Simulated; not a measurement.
# O2Na4SrSNi, a composed functional: a self-consistent calculation at fixed positions

Program: an electronic-structure code (development build), plane waves with its own PAW datasets. The cell is a crystal's, with a point defect. It was generated, and needn't be a real material.

## Input

Lengths are in Å, energies in eV and positions fractional. Keys for the starting density, mixing and convergence are left out.

```yaml
crystal:
  lattice:
    - [4.551959, 0.093522, -0.075695]
    - [0.093522, 4.638149, -0.032399]
    - [-0.134501, -0.057569, 8.664971]
  atoms:
    - { symbol: O, position: [0.984112, 0.990683, 0.213953] }
    - { symbol: O, position: [0.025645, 0.976815, 0.776082] }
    - { symbol: Na, position: [0.014233, 0.520397, 0.242714] }
    - { symbol: Na, position: [0.495108, 0.968861, 0.278696] }
    - { symbol: Sr, position: [0.983783, 0.549538, 0.731421] }
    - { symbol: Na, position: [0.487458, 0.025434, 0.716543] }
    - { symbol: S, position: [0.452891, 0.513389, 0.489295] }
    - { symbol: Na, position: [0.000792, 0.018563, 0.497395] }
    - { symbol: Ni, position: [0.930991, 0.005808, 0.996407] }
kpoints:
  mp_grid: { grid: [4, 4, 2], shift: [0.0, 0.0, 0.5] }
magnetization:
  spin_polarized: false
scf:
  occupations: { method: fermi_dirac }
  lower_state_search: "off"
hamiltonian:
  pseudopotentials: { kind: paw }
  xc: { exchange: rpw86, correlation: none }
basis:
  ecutwfc: 420
```

## Result

- Free energy: -17335.6683 eV per cell, -1926.1854 eV per atom (its zero depends on the PAW datasets)
- Energy extrapolated to zero smearing: -17335.6381 eV per cell
- Valence electrons: 82
- k-points at the start of the run: 16
- Spin: not polarised

Electrons near each atom are the smooth valence density's integral over a sphere (radii in Å: O 0.95, Na 1.40, Sr 1.40, S 1.32, Ni 1.38). The spheres may overlap, only waves up to 11 Å⁻¹ are summed, and the values aren't ionic charges.

| Atom | Electrons |
|---|---|
| O 1 | 5.60 |
| O 2 | 5.73 |
| Na 3 | 8.38 |
| Na 4 | 8.37 |
| Sr 5 | 8.33 |
| Na 6 | 8.43 |
| S 7 | 5.31 |
| Na 8 | 8.34 |
| Ni 9 | 17.63 |

Long-wave Fourier components of the smooth valence density, as its integral over the cell times exp(-iG·r), in electrons:

| h k l | d, Å | Re | Im |
|---|---|---|---|
| 0 0 1 | 8.661 | 1.78 | 0.09 |
| 0 1 0 | 4.635 | 31.0 | 3.34 |
| 1 0 0 | 4.548 | 27.7 | 4.19 |
| 0 0 2 | 4.330 | -10.4 | -1.73 |
| 0 1 -1 | 4.108 | 10.5 | -1.95 |
| 1 0 -1 | 4.080 | 14.7 | 8.40 |
| 0 1 1 | 4.065 | 12.8 | 1.89 |
| 1 0 1 | 3.975 | 14.8 | 6.97 |
| 1 1 0 | 3.314 | 7.14 | 7.53 |
| 1 0 -2 | 3.187 | 8.53 | 7.63 |
| 0 1 -2 | 3.184 | 8.42 | -5.86 |
| 1 -1 0 | 3.182 | 6.37 | 4.18 |
| 0 1 2 | 3.144 | 7.27 | -3.18 |
| 1 1 -1 | 3.129 | 8.59 | 3.95 |

This state isn't known to be the ground state.
